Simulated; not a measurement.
# CdTm, a composed functional: a self-consistent calculation at fixed positions

Program: an electronic-structure code (development build), plane waves with its own PAW datasets. The cell is a known structure type with other elements put in, then strained and with its atoms displaced. It was generated, and needn't be a real material.

## Input

Lengths are in Å, energies in eV and positions fractional. Keys for the starting density, mixing and convergence are left out.

```yaml
crystal:
  lattice:
    - [3.951988, 0.0143, 0.048025]
    - [0.0143, 3.9298, 0.050522]
    - [0.048025, 0.050522, 3.952495]
  atoms:
    - { symbol: Cd, position: [0.088378, 0.965725, 0.937662] }
    - { symbol: Tm, position: [0.546547, 0.467253, 0.522952] }
kpoints:
  mp_grid: { grid: [5, 5, 5], shift: [0.5, 0.5, 0.0] }
magnetization:
  spin_polarized: false
scf:
  occupations: { method: fermi_dirac }
  lower_state_search: standard
hamiltonian:
  pseudopotentials: { kind: paw }
  xc: { exchange: r2scan, correlation: pbesol }
basis:
  ecutwfc: 500
```

## Result

- Free energy: -21210.6105 eV per cell, -10605.3053 eV per atom (its zero depends on the PAW datasets)
- Energy extrapolated to zero smearing: -21210.4573 eV per cell
- Valence electrons: 43
- k-points at the start of the run: 63
- Spin: not polarised

Electrons near each atom are the smooth valence density's integral over a sphere (radii in Å: Cd 1.40, Tm 1.40). The spheres may overlap, only waves up to 11 Å⁻¹ are summed, and the values aren't ionic charges.

| Atom | Electrons |
|---|---|
| Cd 1 | 18.74 |
| Tm 2 | 20.74 |

Long-wave Fourier components of the smooth valence density, as its integral over the cell times exp(-iG·r), in electrons:

| h k l | d, Å | Re | Im |
|---|---|---|---|
| 1 0 0 | 3.951 | -3.84 | -3.14 |
| 0 0 1 | 3.951 | -3.25 | 8.62 |
| 0 1 0 | 3.929 | -2.21 | -0.31 |
| 1 0 1 | 2.828 | 26.5 | -8.55 |
| 0 1 1 | 2.822 | 25.8 | 8.28 |
| 1 1 0 | 2.795 | 27.1 | -5.59 |
| 1 -1 0 | 2.776 | 22.4 | -16.1 |
| 1 0 -1 | 2.760 | 22.2 | -12.5 |
| 0 1 -1 | 2.751 | 26.5 | 2.92 |
| 1 1 1 | 2.321 | -2.26 | 3.64 |
| 1 -1 -1 | 2.273 | -8.20 | -5.15 |
| 1 -1 1 | 2.271 | -0.73 | 3.99 |
| 1 1 -1 | 2.245 | -5.28 | -7.75 |
| 2 0 0 | 1.976 | 13.7 | -14.6 |

This state isn't known to be the ground state.
